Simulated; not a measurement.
# Ge6Ag4Li6, r2SCAN: a self-consistent calculation at fixed positions

Program: an electronic-structure code (development build), plane waves with its own PAW datasets. The cell is a known structure type with other elements put in, then strained and with its atoms displaced. It was generated, and needn't be a real material.

## Input

Lengths are in Å, energies in eV and positions fractional. Keys for the starting density, mixing and convergence are left out.

```yaml
crystal:
  lattice:
    - [6.19065, -0.013835, 0.084735]
    - [-0.013835, 6.142854, -0.074109]
    - [0.08626, -0.075443, 6.146808]
  atoms:
    - { symbol: Ge, position: [0.274995, 0.281517, 0.22395] }
    - { symbol: Ge, position: [0.236245, 0.273169, 0.742477] }
    - { symbol: Ge, position: [0.720898, 0.76928, 0.783795] }
    - { symbol: Ge, position: [0.808031, 0.72699, 0.288595] }
    - { symbol: Ag, position: [0.964588, 0.986921, 0.967726] }
    - { symbol: Ag, position: [0.536736, 0.981438, 0.507298] }
    - { symbol: Ag, position: [0.461564, 0.466927, 0.013258] }
    - { symbol: Ag, position: [0.995213, 0.530307, 0.535976] }
    - { symbol: Li, position: [0.007389, 0.005842, 0.522248] }
    - { symbol: Li, position: [0.513876, 0.026868, 0.990896] }
    - { symbol: Li, position: [0.512778, 0.470741, 0.492859] }
    - { symbol: Li, position: [0.015629, 0.471486, 0.007273] }
    - { symbol: Ge, position: [0.264848, 0.765596, 0.285986] }
    - { symbol: Ge, position: [0.712643, 0.246491, 0.779598] }
    - { symbol: Li, position: [0.696967, 0.203231, 0.211417] }
    - { symbol: Li, position: [0.223865, 0.827618, 0.73296] }
kpoints:
  mp_grid: { grid: [3, 3, 3], shift: [0.5, 0.5, 0.5] }
magnetization:
  spin_polarized: false
scf:
  occupations: { method: fermi_dirac }
  lower_state_search: "off"
hamiltonian:
  pseudopotentials: { kind: paw }
  xc: r2scan
basis:
  ecutwfc: 500
```

## Result

- Free energy: -57460.1199 eV per cell, -3591.2575 eV per atom (its zero depends on the PAW datasets)
- Energy extrapolated to zero smearing: -57460.0076 eV per cell
- Valence electrons: 178
- k-points at the start of the run: 14
- Spin: not polarised

Electrons near each atom are the smooth valence density's integral over a sphere (radii in Å: Ge 1.40, Ag 1.40, Li 1.40). The spheres may overlap, only waves up to 11 Å⁻¹ are summed, and the values aren't ionic charges.

| Atom | Electrons |
|---|---|
| Ge 1 | 13.48 |
| Ge 2 | 13.13 |
| Ge 3 | 13.23 |
| Ge 4 | 13.13 |
| Ag 5 | 18.37 |
| Ag 6 | 18.40 |
| Ag 7 | 18.68 |
| Ag 8 | 18.35 |
| Li 9 | 3.01 |
| Li 10 | 3.26 |
| Li 11 | 2.99 |
| Li 12 | 3.02 |
| Ge 13 | 12.94 |
| Ge 14 | 13.19 |
| Li 15 | 3.06 |
| Li 16 | 3.04 |

Long-wave Fourier components of the smooth valence density, as its integral over the cell times exp(-iG·r), in electrons:

| h k l | d, Å | Re | Im |
|---|---|---|---|
| 1 0 0 | 6.189 | -2.67 | 2.91 |
| 0 0 1 | 6.144 | 0.99 | 7.32 |
| 0 1 0 | 6.141 | -0.57 | 1.52 |
| 1 0 1 | 4.422 | -22.0 | 3.00 |
| 0 1 -1 | 4.397 | -17.6 | -19.4 |
| 1 -1 0 | 4.368 | 18.1 | 1.37 |
| 1 1 0 | 4.351 | -20.5 | 23.8 |
| 1 0 -1 | 4.301 | 17.0 | -3.98 |
| 0 1 1 | 4.292 | 16.9 | -8.45 |
| 1 -1 1 | 3.623 | 41.2 | 2.53 |
| 1 1 1 | 3.554 | 46.3 | 5.22 |
| 1 1 -1 | 3.547 | 41.8 | 10.7 |
| 1 -1 -1 | 3.500 | 53.8 | 3.77 |
| 2 0 0 | 3.094 | -2.49 | 5.29 |

This state isn't known to be the ground state.
